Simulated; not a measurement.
# Si4Yb2, r2SCAN: a self-consistent calculation at fixed positions

Program: an electronic-structure code (development build), plane waves with its own PAW datasets. The cell is a slab in vacuum. It was generated, and needn't be a real material.

## Input

Lengths are in Å, energies in eV and positions fractional. Keys for the starting density, mixing and convergence are left out.

```yaml
crystal:
  lattice:
    - [4.105115, 0.0, 0.0]
    - [0.037196, -3.704226, 0.0]
    - [0.0, 0.0, 22.33611015]
  atoms:
    - { symbol: Si, position: [0.51373, 0.614222, 0.44294539] }
    - { symbol: Si, position: [0.509986, 0.109307, 0.58034719] }
    - { symbol: Si, position: [0.541346, 0.054176, 0.49516557] }
    - { symbol: Si, position: [0.550189, 0.561136, 0.6194503] }
    - { symbol: Yb, position: [0.041251, 0.059121, 0.3805497] }
    - { symbol: Yb, position: [0.037695, 0.586178, 0.53192243] }
kpoints:
  mp_grid: { grid: [5, 5, 1], shift: [0.0, 0.0, 0.0] }
magnetization:
  spin_polarized: false
scf:
  occupations: { method: fermi_dirac }
  lower_state_search: standard
hamiltonian:
  pseudopotentials: { kind: paw }
  xc: r2scan
efield:
  axis: 3
  dipole_correction: true
  amplitude: -0.139
basis:
  ecutwfc: 500
```

## Result

- Free energy: -30164.5063 eV per cell, -5027.4177 eV per atom (its zero depends on the PAW datasets)
- Energy extrapolated to zero smearing: -30164.4288 eV per cell
- Valence electrons: 64
- k-points at the start of the run: 13
- Spin: not polarised

Electrons near each atom are the smooth valence density's integral over a sphere (radii in Å: Si 1.40, Yb 1.40). The spheres may overlap, only waves up to 11 Å⁻¹ are summed, and the values aren't ionic charges.

| Atom | Electrons |
|---|---|
| Si 1 | 3.83 |
| Si 2 | 4.48 |
| Si 3 | 4.37 |
| Si 4 | 3.85 |
| Yb 5 | 22.00 |
| Yb 6 | 22.30 |

Long-wave Fourier components of the smooth valence density, as its integral over the cell times exp(-iG·r), in electrons:

| h k l | d, Å | Re | Im |
|---|---|---|---|
| 0 0 1 | 22.336 | -54.6 | -8.35 |
| 0 0 2 | 11.168 | 31.6 | 9.89 |
| 0 0 3 | 7.445 | -7.42 | -2.14 |
| 0 0 4 | 5.584 | -6.95 | -11.8 |
| 0 0 5 | 4.467 | 7.64 | 25.3 |
| 1 0 0 | 4.105 | 28.8 | -7.89 |
| 1 0 1 | 4.037 | -27.3 | -3.54 |
| 1 0 -1 | 4.037 | -21.6 | 16.9 |
| 1 0 2 | 3.853 | 17.2 | 9.15 |
| 1 0 -2 | 3.853 | 10.0 | -16.5 |
| 0 0 6 | 3.723 | 1.21 | -31.9 |
| 0 1 0 | 3.704 | 1.23 | 3.03 |
| 0 1 1 | 3.654 | -3.20 | -19.1 |
| 0 1 -1 | 3.654 | 8.39 | 10.2 |

This state isn't known to be the ground state.
